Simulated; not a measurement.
# Au2SmIn, r2SCAN +U: a self-consistent calculation at fixed positions

Program: an electronic-structure code (development build), plane waves with its own PAW datasets. The cell is a known structure type with other elements put in, then strained and with its atoms displaced. It was generated, and needn't be a real material.

## Input

Lengths are in Å, energies in eV and positions fractional. Keys for the starting density, mixing and convergence are left out.

```yaml
crystal:
  lattice:
    - [0.143565, 3.401142, 3.337868]
    - [3.493212, 0.031461, 3.449972]
    - [3.50806, 3.528095, 0.016613]
  atoms:
    - { symbol: Au, position: [0.2521, 0.244387, 0.256451], spin: 0.0 }
    - { symbol: Au, position: [0.756416, 0.752391, 0.741173], spin: 0.0 }
    - { symbol: Sm, position: [0.524004, 0.479636, 0.498933], spin: 5.0 }
    - { symbol: In, position: [0.009645, 0.984376, 0.001797], spin: 0.0 }
kpoints:
  mp_grid: { grid: [5, 5, 5], shift: [0.0, 0.0, 0.5] }
magnetization:
  spin_polarized: true
scf:
  occupations: { method: methfessel_paxton, width: 0.075 }
hamiltonian:
  pseudopotentials: { kind: paw }
  xc: r2scan
  hubbard:
    projectors: all-electron-ortho-atomic
    sites: [{ species: Sm, l: f, u_eff: 6.55 }]
basis:
  ecutwfc: 500
```

## Result

- Free energy: -40198.5285 eV per cell, -10049.6321 eV per atom (its zero depends on the PAW datasets)
- Energy extrapolated to zero smearing: -40198.5286 eV per cell
- Valence electrons: 67
- k-points at the start of the run: 63
- Spin: collinear
- Total spin moment of the cell: about 5.2 μB

Electrons near each atom are the smooth valence density's integral over a sphere (radii in Å: Au 1.40, Sm 1.40, In 1.40). The spheres may overlap, only waves up to 11 Å⁻¹ are summed, and the values aren't ionic charges. The spin moments are the program's own, from other spheres that don't overlap.

| Atom | Electrons | Spin moment, μB |
|---|---|---|
| Au 1 | 18.02 | -0.01 |
| Au 2 | 18.01 | -0.01 |
| Sm 3 | 13.72 | 5.03 |
| In 4 | 11.53 | -0.01 |

Eigenvalues of the Hubbard occupation matrices (spin up; spin down):

- Sm 3 4f: 0.01 0.01 1.00 1.00 1.00 1.00 1.00; 0.00 0.00 0.00 0.00 0.01 0.01 0.01

Long-wave Fourier components of the smooth valence density, as its integral over the cell times exp(-iG·r), in electrons:

| h k l | d, Å | Re | Im |
|---|---|---|---|
| 1 1 1 | 4.022 | -1.26 | 0.42 |
| 0 0 1 | 3.995 | -2.89 | -0.19 |
| 0 1 0 | 3.975 | -0.74 | -0.47 |
| 1 0 0 | 3.803 | -0.92 | 1.02 |
| 1 0 1 | 3.445 | -8.19 | -1.51 |
| 0 1 1 | 3.424 | -8.18 | 1.58 |
| 1 1 0 | 3.383 | -8.01 | 0.52 |
| 1 1 2 | 2.488 | 32.4 | 0.00 |
| 1 2 1 | 2.454 | 31.8 | 1.52 |
| 0 1 -1 | 2.450 | 31.7 | 1.53 |
| 2 1 1 | 2.379 | 30.6 | -1.93 |
| 1 -1 0 | 2.374 | 30.3 | -3.37 |
| 1 0 -1 | 2.361 | 30.3 | -1.90 |
| 1 0 2 | 2.110 | 0.93 | 0.32 |

A later search on this cell and these settings reached a lower state, so the state above isn't the ground state. An open f shell has many self-consistent states, and a run often ends in a higher one.
